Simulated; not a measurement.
# TbSiPd3, r2SCAN: a self-consistent calculation at fixed positions

Program: an electronic-structure code (development build), plane waves with its own PAW datasets. The cell is a known structure type with other elements put in, at an estimated volume. It was generated, and needn't be a real material.

## Input

Lengths are in Å, energies in eV and positions fractional. Keys for the starting density, mixing and convergence are left out.

```yaml
crystal:
  lattice:
    - [4.333122, 0.0, 0.0]
    - [0.0, 4.333122, 0.0]
    - [0.0, 0.0, 4.333122]
  atoms:
    - { symbol: Tb, position: [0.0, 0.0, 0.0] }
    - { symbol: Si, position: [0.5, 0.5, 0.5] }
    - { symbol: Pd, position: [0.0, 0.5, 0.5] }
    - { symbol: Pd, position: [0.5, 0.0, 0.5] }
    - { symbol: Pd, position: [0.5, 0.5, 0.0] }
kpoints:
  mp_grid: { grid: [4, 4, 4], shift: [0.5, 0.5, 0.5] }
magnetization:
  spin_polarized: false
scf:
  occupations: { method: cold, width: 0.0179 }
hamiltonian:
  pseudopotentials: { kind: paw }
  xc: r2scan
basis:
  ecutwfc: 500
```

## Result

- Free energy: -31549.5100 eV per cell, -6309.9020 eV per atom (its zero depends on the PAW datasets)
- Energy extrapolated to zero smearing: -31549.5097 eV per cell
- Valence electrons: 77
- k-points at the start of the run: 32 (the crystal's symmetry wasn't imposed)
- Spin: not polarised

Electrons near each atom are the smooth valence density's integral over a sphere (radii in Å: Tb 1.40, Si 1.40, Pd 1.40). The spheres may overlap, only waves up to 11 Å⁻¹ are summed, and the values aren't ionic charges.

| Atom | Electrons |
|---|---|
| Tb 1 | 16.76 |
| Si 2 | 5.37 |
| Pd 3 | 17.76 |
| Pd 4 | 17.76 |
| Pd 5 | 17.76 |

Long-wave Fourier components of the smooth valence density, as its integral over the cell times exp(-iG·r), in electrons:

| h k l | d, Å | Re | Im |
|---|---|---|---|
| 0 0 1 | 4.333 | -2.25 | 0.00 |
| 0 1 0 | 4.333 | -2.25 | 0.00 |
| 1 0 0 | 4.333 | -2.25 | 0.00 |
| 0 1 1 | 3.064 | 1.02 | 0.00 |
| 0 1 -1 | 3.064 | 1.02 | 0.00 |
| 1 0 1 | 3.064 | 1.02 | 0.00 |
| 1 0 -1 | 3.064 | 1.02 | 0.00 |
| 1 1 0 | 3.064 | 1.02 | 0.00 |
| 1 -1 0 | 3.064 | 1.02 | 0.00 |
| 1 1 1 | 2.502 | 38.9 | 0.00 |
| 1 1 -1 | 2.502 | 38.9 | 0.00 |
| 1 -1 1 | 2.502 | 38.9 | 0.00 |
| 1 -1 -1 | 2.502 | 38.9 | 0.00 |
| 0 0 2 | 2.167 | 33.5 | 0.00 |

This state isn't known to be the ground state.
